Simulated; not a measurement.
# Zn5La, PBE: a self-consistent calculation at fixed positions

Program: an electronic-structure code (development build), plane waves with its own PAW datasets. The cell is a known structure type with other elements put in, at an estimated volume. It was generated, and needn't be a real material.

## Input

Lengths are in Å, energies in eV and positions fractional. Keys for the starting density, mixing and convergence are left out.

```yaml
crystal:
  lattice:
    - [2.727558, 4.724266, 0.0]
    - [-2.727558, 4.724266, 0.0]
    - [0.0, 0.0, 4.295264]
  atoms:
    - { symbol: Zn, position: [0.5, 0.5, 0.5] }
    - { symbol: Zn, position: [0.5, 0.0, 0.5] }
    - { symbol: Zn, position: [0.0, 0.5, 0.5] }
    - { symbol: La, position: [0.0, 0.0, 0.0] }
    - { symbol: Zn, position: [0.3333, 0.3334, 0.0] }
    - { symbol: Zn, position: [0.6666, 0.6667, 0.0] }
kpoints:
  mp_grid: { grid: [4, 4, 4], shift: [0.0, 0.0, 0.0] }
magnetization:
  spin_polarized: false
scf:
  occupations: { method: gaussian, width: 0.0186 }
  lower_state_search: "off"
hamiltonian:
  pseudopotentials: { kind: paw }
  xc: pbe
basis:
  ecutwfc: 420
```

## Result

- Free energy: -22847.0580 eV per cell, -3807.8430 eV per atom (its zero depends on the PAW datasets)
- Energy extrapolated to zero smearing: -22847.0566 eV per cell
- Valence electrons: 71
- k-points at the start of the run: 21
- Spin: not polarised

Electrons near each atom are the smooth valence density's integral over a sphere (radii in Å: Zn 1.40, La 1.40). The spheres may overlap, only waves up to 11 Å⁻¹ are summed, and the values aren't ionic charges.

| Atom | Electrons |
|---|---|
| Zn 1 | 11.35 |
| Zn 2 | 11.35 |
| Zn 3 | 11.35 |
| La 4 | 8.18 |
| Zn 5 | 11.43 |
| Zn 6 | 11.43 |

Long-wave Fourier components of the smooth valence density, as its integral over the cell times exp(-iG·r), in electrons:

| h k l | d, Å | Re | Im |
|---|---|---|---|
| 0 1 0 | 4.724 | -13.4 | 0.00 |
| 1 0 0 | 4.724 | -13.4 | 0.00 |
| 1 1 0 | 4.724 | -13.4 | 0.00 |
| 0 0 1 | 4.295 | -3.59 | 0.00 |
| 0 1 1 | 3.178 | 4.32 | 0.00 |
| 0 1 -1 | 3.178 | 4.32 | 0.00 |
| 1 0 1 | 3.178 | 4.32 | 0.00 |
| 1 0 -1 | 3.178 | 4.32 | 0.00 |
| 1 1 1 | 3.178 | 4.33 | 0.00 |
| 1 1 -1 | 3.178 | 4.33 | 0.00 |
| 1 -1 0 | 2.728 | 11.2 | 0.01 |
| 1 2 0 | 2.728 | 11.2 | -0.01 |
| 2 1 0 | 2.728 | 11.2 | 0.01 |
| 0 2 0 | 2.362 | 16.8 | 0.00 |

This state isn't known to be the ground state.
